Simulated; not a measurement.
# Ga15N16, PBE: a self-consistent calculation at fixed positions

Program: an electronic-structure code (development build), plane waves with its own PAW datasets. The cell is a crystal's, with a point defect. It was generated, and needn't be a real material. It carries a charge of -2 e.

## Input

Lengths are in Å, energies in eV and positions fractional. Keys for the starting density, mixing and convergence are left out.

```yaml
crystal:
  lattice:
    - [-4.49115981, 4.49115981, 4.49115981]
    - [4.49115981, -4.49115981, 4.49115981]
    - [4.49115981, 4.49115981, -4.49115981]
  atoms:
    - { symbol: Ga, position: [0.0, 0.25, 0.75] }
    - { symbol: Ga, position: [0.0, 0.5, 0.5] }
    - { symbol: Ga, position: [0.0, 0.75, 0.25] }
    - { symbol: Ga, position: [0.25, 0.0, 0.75] }
    - { symbol: Ga, position: [0.25, 0.25, 0.5] }
    - { symbol: Ga, position: [0.25, 0.5, 0.25] }
    - { symbol: Ga, position: [0.25, 0.75, 0.0] }
    - { symbol: Ga, position: [0.5, 0.0, 0.5] }
    - { symbol: Ga, position: [0.5, 0.25, 0.25] }
    - { symbol: Ga, position: [0.5, 0.5, 0.0] }
    - { symbol: Ga, position: [0.5, 0.75, 0.75] }
    - { symbol: Ga, position: [0.75, 0.0, 0.25] }
    - { symbol: Ga, position: [0.75, 0.25, 0.0] }
    - { symbol: Ga, position: [0.75, 0.5, 0.75] }
    - { symbol: Ga, position: [0.75, 0.75, 0.5] }
    - { symbol: "N", position: [0.254695071, 0.254695071, 0.254695071], spin: 0.25 }
    - { symbol: "N", position: [0.25, 0.5, 0.0] }
    - { symbol: "N", position: [0.25, 0.75, 0.75] }
    - { symbol: "N", position: [0.25, 0.0, 0.5] }
    - { symbol: "N", position: [0.5, 0.25, 0.0] }
    - { symbol: "N", position: [0.5, 0.5, 0.75] }
    - { symbol: "N", position: [0.5, 0.75, 0.5] }
    - { symbol: "N", position: [0.5, 0.0, 0.25] }
    - { symbol: "N", position: [0.75, 0.25, 0.75] }
    - { symbol: "N", position: [0.75, 0.5, 0.5] }
    - { symbol: "N", position: [0.75, 0.75, 0.25] }
    - { symbol: "N", position: [0.745304929, 0.0, 0.0], spin: 0.25 }
    - { symbol: "N", position: [0.0, 0.25, 0.5] }
    - { symbol: "N", position: [0.0, 0.5, 0.25] }
    - { symbol: "N", position: [0.0, 0.745304929, 0.0], spin: 0.25 }
    - { symbol: "N", position: [0.0, 0.0, 0.745304929], spin: 0.25 }
kpoints:
  mp_grid: { grid: [3, 3, 3], shift: [0.5, 0.5, 0.5] }
magnetization:
  spin_polarized: true
scf:
  occupations: { method: gaussian, width: 0.0229 }
hamiltonian:
  pseudopotentials: { kind: paw }
  xc: pbe
basis:
  ecutwfc: 420
total_charge: -2
```

## Result

- Free energy: -62876.7972 eV per cell, -2028.2838 eV per atom (its zero depends on the PAW datasets)
- Energy extrapolated to zero smearing: -62876.7965 eV per cell
- Valence electrons: 277
- k-points at the start of the run: 4
- Spin: collinear

Electrons near each atom are the smooth valence density's integral over a sphere (radii in Å: Ga 1.40, N 1.02). The spheres may overlap, only waves up to 11 Å⁻¹ are summed, and the values aren't ionic charges. The spin moments are the program's own, from other spheres that don't overlap.

| Atom | Electrons | Spin moment, μB |
|---|---|---|
| Ga 1 | 13.09 | 0.00 |
| Ga 2 | 13.11 | 0.00 |
| Ga 3 | 13.09 | 0.00 |
| Ga 4 | 13.09 | 0.00 |
| Ga 5 | 13.09 | 0.00 |
| Ga 6 | 13.09 | 0.00 |
| Ga 7 | 13.09 | 0.00 |
| Ga 8 | 13.11 | 0.00 |
| Ga 9 | 13.09 | 0.00 |
| Ga 10 | 13.11 | 0.00 |
| Ga 11 | 13.09 | 0.00 |
| Ga 12 | 13.09 | 0.00 |
| Ga 13 | 13.09 | 0.00 |
| Ga 14 | 13.09 | 0.00 |
| Ga 15 | 13.09 | 0.00 |
| N 16 | 4.88 | 0.16 |
| N 17 | 5.04 | 0.01 |
| N 18 | 5.04 | 0.01 |
| N 19 | 5.04 | 0.01 |
| N 20 | 5.04 | 0.01 |
| N 21 | 5.04 | 0.01 |
| N 22 | 5.04 | 0.01 |
| N 23 | 5.04 | 0.01 |
| N 24 | 5.04 | 0.01 |
| N 25 | 5.04 | 0.01 |
| N 26 | 5.04 | 0.01 |
| N 27 | 4.88 | 0.16 |
| N 28 | 5.04 | 0.01 |
| N 29 | 5.04 | 0.01 |
| N 30 | 4.88 | 0.16 |
| N 31 | 4.88 | 0.16 |

Long-wave Fourier components of the smooth valence density, as the integral over the cell of the density times exp(-iG·r), in electrons:

| h k l | d, Å | Re | Im |
|---|---|---|---|
| 0 0 1 | 6.351 | -11.7 | 0.00 |
| 0 1 0 | 6.351 | -11.7 | 0.00 |
| 0 1 -1 | 6.351 | -11.7 | 0.00 |
| 1 0 0 | 6.351 | -11.7 | 0.00 |
| 1 0 -1 | 6.351 | -11.7 | 0.00 |
| 1 -1 0 | 6.351 | -11.7 | 0.00 |
| 1 1 -1 | 4.491 | -11.1 | 0.00 |
| 1 -1 1 | 4.491 | -11.1 | 0.00 |
| 1 -1 -1 | 4.491 | -11.1 | 0.00 |
| 0 1 1 | 3.667 | -10.0 | 0.33 |
| 0 1 -2 | 3.667 | -10.0 | 0.33 |
| 0 2 -1 | 3.667 | -10.0 | -0.33 |
| 1 0 1 | 3.667 | -10.0 | 0.33 |
| 1 0 -2 | 3.667 | -10.0 | 0.33 |

This state isn't known to be the ground state.
